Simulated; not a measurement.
# O6Cl2Co2Sr4, a composed functional: a self-consistent calculation at fixed positions

Program: an electronic-structure code (development build), plane waves with its own PAW datasets. The cell matches entry 1525988 of the Crystallography Open Database, at 1.016 times its volume per atom.

## Input

Lengths are in Å, energies in eV and positions fractional. Keys for the starting density, mixing and convergence are left out.

```yaml
crystal:
  lattice:
    - [3.89617661, 0.0, 0.0]
    - [0.0, 3.89617661, 0.0]
    - [0.0, 0.0, 14.26553644]
  atoms:
    - { symbol: O, position: [0.25, 0.75, 0.2285] }
    - { symbol: O, position: [0.75, 0.25, 0.2285] }
    - { symbol: O, position: [0.75, 0.25, 0.7715] }
    - { symbol: O, position: [0.25, 0.75, 0.7715] }
    - { symbol: Cl, position: [0.25, 0.25, 0.42383] }
    - { symbol: Cl, position: [0.75, 0.75, 0.57617] }
    - { symbol: Co, position: [0.25, 0.25, 0.20508] }
    - { symbol: Co, position: [0.75, 0.75, 0.79492] }
    - { symbol: Sr, position: [0.75, 0.75, 0.09766] }
    - { symbol: Sr, position: [0.25, 0.25, 0.90234] }
    - { symbol: O, position: [0.25, 0.25, 0.0752] }
    - { symbol: O, position: [0.75, 0.75, 0.9248] }
    - { symbol: Sr, position: [0.75, 0.75, 0.34375] }
    - { symbol: Sr, position: [0.25, 0.25, 0.65625] }
kpoints:
  mp_grid: { grid: [5, 5, 2], shift: [0.0, 0.0, 0.5] }
magnetization:
  spin_polarized: false
scf:
  occupations: { method: fermi_dirac }
  lower_state_search: "off"
hamiltonian:
  pseudopotentials: { kind: paw }
  xc:
    exchange: { pbe: { weight: 1.0, kappa: 0.954, mu: 0.2368 } }
    correlation: pbe
basis:
  ecutwfc: 420
```

## Result

- Free energy: -30094.9557 eV per cell, -2149.6397 eV per atom (its zero depends on the PAW datasets)
- Energy extrapolated to zero smearing: -30094.8799 eV per cell
- Valence electrons: 124
- k-points at the start of the run: 6
- Spin: not polarised

Electrons near each atom are the smooth valence density's integral over a sphere (radii in Å: O 0.95, Cl 1.28, Co 1.39, Sr 1.40). The spheres may overlap, only waves up to 11 Å⁻¹ are summed, and the values aren't ionic charges.

| Atom | Electrons |
|---|---|
| O 1 | 5.66 |
| O 2 | 5.66 |
| O 3 | 5.66 |
| O 4 | 5.66 |
| Cl 5 | 6.29 |
| Cl 6 | 6.29 |
| Co 7 | 17.28 |
| Co 8 | 17.28 |
| Sr 9 | 8.09 |
| Sr 10 | 8.09 |
| O 11 | 5.63 |
| O 12 | 5.63 |
| Sr 13 | 8.09 |
| Sr 14 | 8.09 |

Long-wave Fourier components of the smooth valence density, as its integral over the cell times exp(-iG·r), in electrons:

| h k l | d, Å | Re | Im |
|---|---|---|---|
| 0 0 1 | 14.265 | 16.1 | 0.00 |
| 0 0 2 | 7.133 | -35.9 | 0.00 |
| 0 0 3 | 4.755 | -20.6 | 0.00 |
| 0 1 1 | 3.759 | -18.6 | 0.00 |
| 0 1 -1 | 3.759 | 18.6 | 0.00 |
| 1 0 1 | 3.759 | -18.6 | 0.00 |
| 1 0 -1 | 3.759 | 18.6 | 0.00 |
| 0 0 4 | 3.566 | 5.90 | 0.00 |
| 0 1 2 | 3.419 | -15.0 | 0.00 |
| 0 1 -2 | 3.419 | 15.0 | 0.00 |
| 1 0 2 | 3.419 | -15.0 | 0.00 |
| 1 0 -2 | 3.419 | 15.0 | 0.00 |
| 0 1 3 | 3.014 | 11.2 | 0.00 |
| 0 1 -3 | 3.014 | -11.2 | 0.00 |

This state isn't known to be the ground state.
